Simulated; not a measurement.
# O2Zr2Br4, a composed functional: a self-consistent calculation at fixed positions

Program: an electronic-structure code (development build), plane waves with its own PAW datasets. The cell is a known structure type with other elements put in, at an estimated volume. It was generated, and needn't be a real material.

## Input

Lengths are in Å, energies in eV and positions fractional. Keys for the starting density, mixing and convergence are left out.

```yaml
crystal:
  lattice:
    - [2.883237, 4.855257, 0.0]
    - [2.883237, -4.855257, 0.0]
    - [0.0, 0.0, -7.279012]
  atoms:
    - { symbol: O, position: [0.75, 0.25, 0.0] }
    - { symbol: O, position: [0.25, 0.75, 0.0] }
    - { symbol: Zr, position: [0.0, 0.0, 0.5] }
    - { symbol: Br, position: [0.338, 0.662, 0.746] }
    - { symbol: Br, position: [0.662, 0.338, 0.746] }
    - { symbol: Br, position: [0.662, 0.338, 0.254] }
    - { symbol: Br, position: [0.338, 0.662, 0.254] }
    - { symbol: Zr, position: [0.0, 0.0, 0.0] }
kpoints:
  mp_grid: { grid: [4, 4, 3], shift: [0.0, 0.0, 0.0] }
magnetization:
  spin_polarized: false
scf:
  occupations: { method: cold, width: 0.0159 }
  lower_state_search: "off"
hamiltonian:
  pseudopotentials: { kind: paw }
  xc: { exchange: r2scan, correlation: pbe }
basis:
  ecutwfc: 500
```

## Result

- Free energy: -20686.4782 eV per cell, -2585.8098 eV per atom (its zero depends on the PAW datasets)
- Energy extrapolated to zero smearing: -20686.4782 eV per cell
- Valence electrons: 64
- k-points at the start of the run: 14
- Spin: not polarised

Electrons near each atom are the smooth valence density's integral over a sphere (radii in Å: O 0.95, Zr 1.40, Br 1.40). The spheres may overlap, only waves up to 11 Å⁻¹ are summed, and the values aren't ionic charges.

| Atom | Electrons |
|---|---|
| O 1 | 5.55 |
| O 2 | 5.55 |
| Zr 3 | 9.54 |
| Br 4 | 6.08 |
| Br 5 | 6.08 |
| Br 6 | 6.08 |
| Br 7 | 6.08 |
| Zr 8 | 9.50 |

Long-wave Fourier components of the smooth valence density, as its integral over the cell times exp(-iG·r), in electrons:

| h k l | d, Å | Re | Im |
|---|---|---|---|
| 0 0 1 | 7.279 | 10.8 | 0.00 |
| 0 1 0 | 4.958 | 6.66 | 0.00 |
| 1 0 0 | 4.958 | 6.66 | 0.00 |
| 1 -1 0 | 4.855 | -2.68 | 0.00 |
| 0 1 1 | 4.098 | 0.35 | 0.00 |
| 0 1 -1 | 4.098 | 0.35 | 0.00 |
| 1 0 1 | 4.098 | 0.35 | 0.00 |
| 1 0 -1 | 4.098 | 0.35 | 0.00 |
| 1 -1 1 | 4.039 | -10.1 | 0.00 |
| 1 -1 -1 | 4.039 | -10.1 | 0.00 |
| 0 0 2 | 3.639 | 8.05 | 0.00 |
| 0 1 2 | 2.934 | 16.8 | 0.00 |
| 0 1 -2 | 2.934 | 16.8 | 0.00 |
| 1 0 2 | 2.934 | 16.8 | 0.00 |

This state isn't known to be the ground state.
